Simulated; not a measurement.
# B6AsK, PBEsol: a self-consistent calculation at fixed positions

Program: an electronic-structure code (development build), plane waves with its own PAW datasets. The cell is a known structure type with other elements put in, at an estimated volume. It was generated, and needn't be a real material.

## Input

Lengths are in Å, energies in eV and positions fractional. Keys for the starting density, mixing and convergence are left out.

```yaml
crystal:
  lattice:
    - [3.34575, 1.93167, 2.195007]
    - [-3.34575, 1.93167, 2.195007]
    - [0.0, -3.86334, 2.195007]
  atoms:
    - { symbol: B, position: [0.269, 0.269, 0.918] }
    - { symbol: B, position: [0.918, 0.269, 0.269] }
    - { symbol: B, position: [0.269, 0.918, 0.269] }
    - { symbol: B, position: [0.731, 0.731, 0.082] }
    - { symbol: B, position: [0.082, 0.731, 0.731] }
    - { symbol: B, position: [0.731, 0.082, 0.731] }
    - { symbol: As, position: [0.0, 0.0, 0.0] }
    - { symbol: K, position: [0.5, 0.5, 0.5] }
kpoints:
  mp_grid: { grid: [4, 4, 4], shift: [0.0, 0.0, 0.0] }
magnetization:
  spin_polarized: false
scf:
  occupations: { method: gaussian, width: 0.2806 }
  lower_state_search: "off"
hamiltonian:
  pseudopotentials: { kind: paw }
  xc: pbesol
basis:
  ecutwfc: 420
```

## Result

- Free energy: -7215.6597 eV per cell, -901.9575 eV per atom (its zero depends on the PAW datasets)
- Energy extrapolated to zero smearing: -7215.5680 eV per cell
- Valence electrons: 42
- k-points at the start of the run: 13
- Spin: not polarised

Electrons near each atom are the smooth valence density's integral over a sphere (radii in Å: B 1.15, As 1.40, K 1.40). The spheres may overlap, only waves up to 11 Å⁻¹ are summed, and the values aren't ionic charges.

| Atom | Electrons |
|---|---|
| B 1 | 2.95 |
| B 2 | 2.95 |
| B 3 | 2.95 |
| B 4 | 2.95 |
| B 5 | 2.95 |
| B 6 | 2.95 |
| As 7 | 17.34 |
| K 8 | 8.40 |

Long-wave Fourier components of the smooth valence density, as its integral over the cell times exp(-iG·r), in electrons:

| h k l | d, Å | Re | Im |
|---|---|---|---|
| 0 1 0 | 4.350 | 8.01 | 0.00 |
| 1 0 0 | 4.350 | 8.01 | 0.00 |
| 0 0 1 | 4.350 | 8.01 | 0.00 |
| 0 1 -1 | 3.346 | 15.7 | 0.00 |
| 1 0 -1 | 3.346 | 15.7 | 0.00 |
| 1 -1 0 | 3.346 | 15.7 | 0.00 |
| 1 1 0 | 2.863 | 14.2 | 0.00 |
| 0 1 1 | 2.863 | 14.2 | 0.00 |
| 1 0 1 | 2.863 | 14.2 | 0.00 |
| 1 1 -1 | 2.652 | 6.94 | 0.00 |
| 1 -1 1 | 2.652 | 6.94 | 0.00 |
| 1 -1 -1 | 2.652 | 6.94 | 0.00 |
| 1 1 1 | 2.195 | 0.83 | 0.00 |
| 0 2 0 | 2.175 | 9.62 | 0.00 |

This state isn't known to be the ground state.
